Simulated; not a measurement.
# Al2Cu2Br2S6, a composed functional: a self-consistent calculation at fixed positions

Program: an electronic-structure code (development build), plane waves with its own PAW datasets. The cell is a known structure type with other elements put in, at an estimated volume. It was generated, and needn't be a real material.

## Input

Lengths are in Å, energies in eV and positions fractional. Keys for the starting density, mixing and convergence are left out.

```yaml
crystal:
  lattice:
    - [3.778938, 0.0, 0.0]
    - [1.889469, -7.226346, 0.0]
    - [0.0, 0.0, -9.725684]
  atoms:
    - { symbol: Al, position: [0.74072, 0.51856, 0.75] }
    - { symbol: Al, position: [0.25928, 0.48144, 0.25] }
    - { symbol: Cu, position: [0.46559, 0.06882, 0.75] }
    - { symbol: Cu, position: [0.53441, 0.93118, 0.25] }
    - { symbol: Br, position: [0.0, 0.0, 0.0] }
    - { symbol: Br, position: [0.0, 0.0, 0.5] }
    - { symbol: S, position: [0.0545, 0.891, 0.75] }
    - { symbol: S, position: [0.9455, 0.109, 0.25] }
    - { symbol: S, position: [0.3845, 0.231, 0.9432] }
    - { symbol: S, position: [0.6155, 0.769, 0.4432] }
    - { symbol: S, position: [0.6155, 0.769, 0.0568] }
    - { symbol: S, position: [0.3845, 0.231, 0.5568] }
kpoints:
  mp_grid: { grid: [5, 3, 2], shift: [0.5, 0.5, 0.5] }
magnetization:
  spin_polarized: false
scf:
  occupations: { method: fermi_dirac }
  lower_state_search: "off"
hamiltonian:
  pseudopotentials: { kind: paw }
  xc:
    exchange: { pbe: { weight: 1.0, kappa: 1.055, mu: 0.1572 } }
    correlation: pbesol
basis:
  ecutwfc: 420
```

## Result

- Free energy: -25137.8923 eV per cell, -2094.8244 eV per atom (its zero depends on the PAW datasets)
- Energy extrapolated to zero smearing: -25137.7869 eV per cell
- Valence electrons: 94
- k-points at the start of the run: 8
- Spin: not polarised

Electrons near each atom are the smooth valence density's integral over a sphere (radii in Å: Al 1.40, Cu 1.40, Br 1.40, S 1.32). The spheres may overlap, only waves up to 11 Å⁻¹ are summed, and the values aren't ionic charges.

| Atom | Electrons |
|---|---|
| Al 1 | 1.44 |
| Al 2 | 1.44 |
| Cu 3 | 18.99 |
| Cu 4 | 18.99 |
| Br 5 | 6.10 |
| Br 6 | 6.10 |
| S 7 | 5.33 |
| S 8 | 5.33 |
| S 9 | 5.19 |
| S 10 | 5.19 |
| S 11 | 5.19 |
| S 12 | 5.19 |

Long-wave Fourier components of the smooth valence density, as its integral over the cell times exp(-iG·r), in electrons:

| h k l | d, Å | Re | Im |
|---|---|---|---|
| 0 1 0 | 7.226 | 50.8 | 0.00 |
| 0 1 1 | 5.801 | 14.8 | 0.00 |
| 0 1 -1 | 5.801 | -14.8 | 0.00 |
| 0 0 2 | 4.863 | -22.8 | 0.00 |
| 0 1 2 | 4.034 | -23.8 | 0.00 |
| 0 1 -2 | 4.034 | -23.8 | 0.00 |
| 1 0 0 | 3.656 | -27.2 | 0.00 |
| 1 1 0 | 3.656 | -27.2 | 0.00 |
| 0 2 0 | 3.613 | 17.1 | 0.00 |
| 1 0 1 | 3.422 | 10.3 | 0.00 |
| 1 0 -1 | 3.422 | -10.3 | 0.00 |
| 1 1 1 | 3.422 | -10.3 | 0.00 |
| 1 1 -1 | 3.422 | 10.3 | 0.00 |
| 0 2 1 | 3.387 | 18.5 | 0.00 |

This state isn't known to be the ground state.
